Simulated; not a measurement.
# CuFeF2, r2SCAN: a self-consistent calculation at fixed positions

Program: an electronic-structure code (development build), plane waves with its own PAW datasets. The cell is a known structure type with other elements put in, then strained and with its atoms displaced. It was generated, and needn't be a real material.

## Input

Lengths are in Å, energies in eV and positions fractional. Keys for the starting density, mixing and convergence are left out.

```yaml
crystal:
  lattice:
    - [0.835501, -3.017935, -0.054355]
    - [0.053049, 1.578867, -2.782725]
    - [5.703314, 3.034809, -0.057442]
  atoms:
    - { symbol: Cu, position: [0.090795, 0.047926, 0.003059] }
    - { symbol: Fe, position: [0.501825, 0.469684, 0.505222] }
    - { symbol: F, position: [0.075844, 0.826594, 0.327293] }
    - { symbol: F, position: [0.863208, 0.088035, 0.697714] }
kpoints:
  mp_grid: { grid: [6, 6, 3], shift: [0.0, 0.0, 0.0] }
magnetization:
  spin_polarized: false
scf:
  occupations: { method: cold, width: 0.0344 }
  lower_state_search: "off"
hamiltonian:
  pseudopotentials: { kind: paw }
  xc: r2scan
basis:
  ecutwfc: 500
```

## Result

- Free energy: -12732.9718 eV per cell, -3183.2430 eV per atom (its zero depends on the PAW datasets)
- Energy extrapolated to zero smearing: -12732.9717 eV per cell
- Valence electrons: 49
- k-points at the start of the run: 56
- Spin: not polarised

Electrons near each atom are the smooth valence density's integral over a sphere (radii in Å: Cu 1.40, Fe 1.40, F 0.96). The spheres may overlap, only waves up to 11 Å⁻¹ are summed, and the values aren't ionic charges.

| Atom | Electrons |
|---|---|
| Cu 1 | 18.36 |
| Fe 2 | 15.30 |
| F 3 | 6.72 |
| F 4 | 6.72 |

Long-wave Fourier components of the smooth valence density, as its integral over the cell times exp(-iG·r), in electrons:

| h k l | d, Å | Re | Im |
|---|---|---|---|
| 0 0 1 | 6.205 | -2.02 | 0.54 |
| 0 0 2 | 3.103 | 18.9 | -0.14 |
| 0 1 0 | 2.802 | 9.53 | -4.37 |
| 1 0 0 | 2.768 | 8.88 | -5.87 |
| 0 1 1 | 2.744 | 28.0 | -1.91 |
| 1 -1 -1 | 2.671 | 11.8 | -1.58 |
| 1 0 -1 | 2.646 | 24.8 | -6.27 |
| 1 -1 0 | 2.596 | 24.1 | -5.77 |
| 1 0 1 | 2.424 | 12.6 | -8.68 |
| 0 1 -1 | 2.398 | 13.8 | -4.45 |
| 1 -1 -2 | 2.332 | 14.9 | -4.84 |
| 0 1 2 | 2.293 | -6.57 | -6.41 |
| 1 0 -2 | 2.198 | -6.75 | -9.70 |
| 1 -1 1 | 2.189 | -5.33 | -0.08 |

This state isn't known to be the ground state.
